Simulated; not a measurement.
# CoHfO3, B3LYP: a self-consistent calculation at fixed positions

Program: an electronic-structure code (development build), plane waves with its own PAW datasets. The cell is a crystal's, with a point defect. It was generated, and needn't be a real material.

## Input

Lengths are in Å, energies in eV and positions fractional. Keys for the starting density, mixing and convergence are left out.

```yaml
crystal:
  lattice:
    - [3.508074, 0.057752, -0.144014]
    - [0.057752, 3.615012, -0.035337]
    - [-0.144014, -0.035337, 3.46039]
  atoms:
    - { symbol: Co, position: [0.471132, 0.49879, 0.508633], spin: 3.0 }
    - { symbol: Hf, position: [0.035678, 0.98211, 0.998012] }
    - { symbol: O, position: [0.516622, 0.503597, 0.991918] }
    - { symbol: O, position: [0.993881, 0.506562, 0.51] }
    - { symbol: O, position: [0.512914, 0.021177, 0.52863] }
kpoints:
  mp_grid: { grid: [5, 5, 5], shift: [0, 0, 0] }
magnetization:
  spin_polarized: true
scf:
  occupations: { method: fermi_dirac }
hamiltonian:
  pseudopotentials: { kind: paw }
  xc: b3lyp
basis:
  ecutwfc: 420
```

## Result

- Free energy: -22572.6913 eV per cell, -4514.5383 eV per atom (its zero depends on the PAW datasets)
- Energy extrapolated to zero smearing: -22572.6842 eV per cell
- Valence electrons: 61
- k-points at the start of the run: 63
- Spin: collinear
- Total spin moment of the cell: about 0.6 μB

Electrons near each atom are the smooth valence density's integral over a sphere (radii in Å: Co 1.39, Hf 1.40, O 0.95). The spheres may overlap, only waves up to 11 Å⁻¹ are summed, and the values aren't ionic charges. The spin moments are the program's own, from other spheres that don't overlap.

| Atom | Electrons | Spin moment, μB |
|---|---|---|
| Co 1 | 20.18 | 0.48 |
| Hf 2 | 23.68 | 0.02 |
| O 3 | 5.98 | -0.01 |
| O 4 | 5.96 | -0.01 |
| O 5 | 5.92 | 0.00 |

Long-wave Fourier components of the smooth valence density, as its integral over the cell times exp(-iG·r), in electrons:

| h k l | d, Å | Re | Im |
|---|---|---|---|
| 0 1 0 | 3.613 | 0.46 | 1.74 |
| 1 0 0 | 3.498 | 0.33 | -5.54 |
| 0 0 1 | 3.451 | 0.59 | 2.39 |
| 1 0 -1 | 2.564 | 22.2 | -0.32 |
| 1 1 0 | 2.553 | 22.6 | 0.80 |
| 0 1 -1 | 2.518 | 22.5 | 2.40 |
| 1 -1 0 | 2.475 | 21.3 | -3.85 |
| 0 1 1 | 2.474 | 22.4 | 2.06 |
| 1 0 1 | 2.362 | 21.0 | -2.28 |
| 1 1 -1 | 2.128 | 13.0 | -4.59 |
| 1 -1 -1 | 2.056 | 11.6 | -5.77 |
| 1 1 1 | 1.985 | 11.3 | -4.10 |
| 1 -1 1 | 1.969 | 10.8 | -5.36 |
| 0 2 0 | 1.807 | 27.0 | 1.48 |

This state isn't known to be the ground state. A hybrid can settle in a wrong state on a partly filled d or f shell, so these values are doubtful.
